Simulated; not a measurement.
# Pb2Br2O2H2, Hartree-Fock: a self-consistent calculation at fixed positions

Program: an electronic-structure code (development build), plane waves with its own PAW datasets. The cell is a known structure type with other elements put in, then strained and with its atoms displaced. It was generated, and needn't be a real material.

## Input

Lengths are in Å, energies in eV and positions fractional. Keys for the starting density, mixing and convergence are left out.

```yaml
crystal:
  lattice:
    - [0.012384, 3.882296, -0.040869]
    - [5.471067, -1.924354, -0.007872]
    - [-2.099602, 2.000196, -6.597669]
  atoms:
    - { symbol: Pb, position: [0.16899, 0.106163, 0.764004] }
    - { symbol: Pb, position: [0.822776, 0.889804, 0.240818] }
    - { symbol: Br, position: [0.431998, 0.673951, 0.811115] }
    - { symbol: Br, position: [0.568982, 0.324734, 0.190461] }
    - { symbol: O, position: [0.201838, 0.808663, 0.410458] }
    - { symbol: O, position: [0.808358, 0.197947, 0.591922] }
    - { symbol: H, position: [0.102512, 0.629322, 0.413635] }
    - { symbol: H, position: [0.895562, 0.374286, 0.591777] }
kpoints:
  mp_grid: { grid: [4, 2, 2], shift: [0, 0, 0] }
magnetization:
  spin_polarized: false
scf:
  occupations: { method: gaussian, width: 0.0208 }
hamiltonian:
  pseudopotentials: { kind: paw }
  xc: hf
basis:
  ecutwfc: 420
```

## Result

The hybrid ran on the mesh above. Its free energy and density were then corrected to a 5×4×3 mesh, by adding the change that a PBE run showed between the two meshes.

- Free energy: -30183.6600 eV per cell, -3772.9575 eV per atom (its zero depends on the PAW datasets)
- Valence electrons: 56
- k-points at the start of the run: 12
- Spin: not polarised

Electrons near each atom are the smooth valence density's integral over a sphere (radii in Å: Pb 1.40, Br 1.40, O 0.95, H 0.66). The spheres may overlap, only waves up to 11 Å⁻¹ are summed, and the values aren't ionic charges.

| Atom | Electrons |
|---|---|
| Pb 1 | 11.73 |
| Pb 2 | 11.74 |
| Br 3 | 6.22 |
| Br 4 | 6.21 |
| O 5 | 5.93 |
| O 6 | 5.95 |
| H 7 | 1.00 |
| H 8 | 1.07 |

Long-wave Fourier components of the smooth valence density, as its integral over the cell times exp(-iG·r), in electrons:

| h k l | d, Å | Re | Im |
|---|---|---|---|
| 0 0 1 | 6.587 | -4.92 | 0.05 |
| 0 1 0 | 5.225 | 14.8 | 0.11 |
| 0 1 -1 | 4.866 | -13.6 | -0.13 |
| 1 -1 1 | 3.610 | 5.09 | -0.01 |
| 0 1 1 | 3.601 | 7.63 | -0.10 |
| 1 0 0 | 3.601 | 5.36 | 0.13 |
| 1 0 1 | 3.445 | 6.96 | 0.47 |
| 1 -1 0 | 3.389 | 6.89 | 0.26 |
| 0 0 2 | 3.293 | -16.4 | 0.44 |
| 0 1 -2 | 3.263 | 2.50 | -0.56 |
| 1 -1 2 | 2.981 | -14.6 | 0.24 |
| 1 0 -1 | 2.935 | -14.5 | -0.56 |
| 0 2 -1 | 2.725 | -14.4 | -0.66 |
| 1 0 2 | 2.697 | 9.34 | -0.47 |

This state isn't known to be the ground state.
